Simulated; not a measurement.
# Pt3Lu, PBE: a self-consistent calculation at fixed positions

Program: an electronic-structure code (development build), plane waves with its own PAW datasets. The cell is strained, with displaced atoms. It was generated, and needn't be a real material.

## Input

Lengths are in Å, energies in eV and positions fractional. Keys for the starting density, mixing and convergence are left out.

```yaml
crystal:
  lattice:
    - [3.892733, -0.006538, 0.012056]
    - [-0.006538, 3.980899, -0.012234]
    - [0.012056, -0.012234, 3.900003]
  atoms:
    - { symbol: Pt, position: [0.9708, 0.514759, 0.477081] }
    - { symbol: Pt, position: [0.483133, 0.000895, 0.470336] }
    - { symbol: Pt, position: [0.503331, 0.470477, 0.064297] }
    - { symbol: Lu, position: [0.017622, 0.984359, 0.98219] }
kpoints:
  mp_grid: { grid: [5, 5, 5], shift: [0.0, 0.0, 0.0] }
magnetization:
  spin_polarized: false
scf:
  occupations: { method: fermi_dirac, width: 0.0823 }
  lower_state_search: "off"
hamiltonian:
  pseudopotentials: { kind: paw }
  xc: pbe
basis:
  ecutwfc: 420
```

## Result

- Free energy: -52303.6311 eV per cell, -13075.9078 eV per atom (its zero depends on the PAW datasets)
- Energy extrapolated to zero smearing: -52303.6099 eV per cell
- Valence electrons: 79
- k-points at the start of the run: 63
- Spin: not polarised

Electrons near each atom are the smooth valence density's integral over a sphere (radii in Å: Pt 1.40, Lu 1.40). The spheres may overlap, only waves up to 11 Å⁻¹ are summed, and the values aren't ionic charges.

| Atom | Electrons |
|---|---|
| Pt 1 | 17.38 |
| Pt 2 | 17.40 |
| Pt 3 | 17.46 |
| Lu 4 | 23.47 |

Long-wave Fourier components of the smooth valence density, as its integral over the cell times exp(-iG·r), in electrons:

| h k l | d, Å | Re | Im |
|---|---|---|---|
| 0 1 0 | 3.981 | 6.66 | 0.65 |
| 0 0 1 | 3.900 | 5.65 | -7.33 |
| 1 0 0 | 3.893 | 6.19 | -0.91 |
| 0 1 -1 | 2.795 | 7.96 | -6.29 |
| 1 -1 0 | 2.788 | 6.23 | -9.41 |
| 1 1 0 | 2.779 | 6.30 | -0.47 |
| 0 1 1 | 2.777 | 6.38 | 4.28 |
| 1 0 1 | 2.764 | 7.34 | 3.80 |
| 1 0 -1 | 2.747 | 6.65 | -8.49 |
| 1 -1 1 | 2.277 | 35.1 | -0.35 |
| 1 1 1 | 2.263 | 36.5 | 3.57 |
| 1 1 -1 | 2.263 | 36.0 | 1.35 |
| 1 -1 -1 | 2.259 | 36.3 | -2.47 |
| 0 2 0 | 1.990 | 30.6 | 3.48 |

This state isn't known to be the ground state.
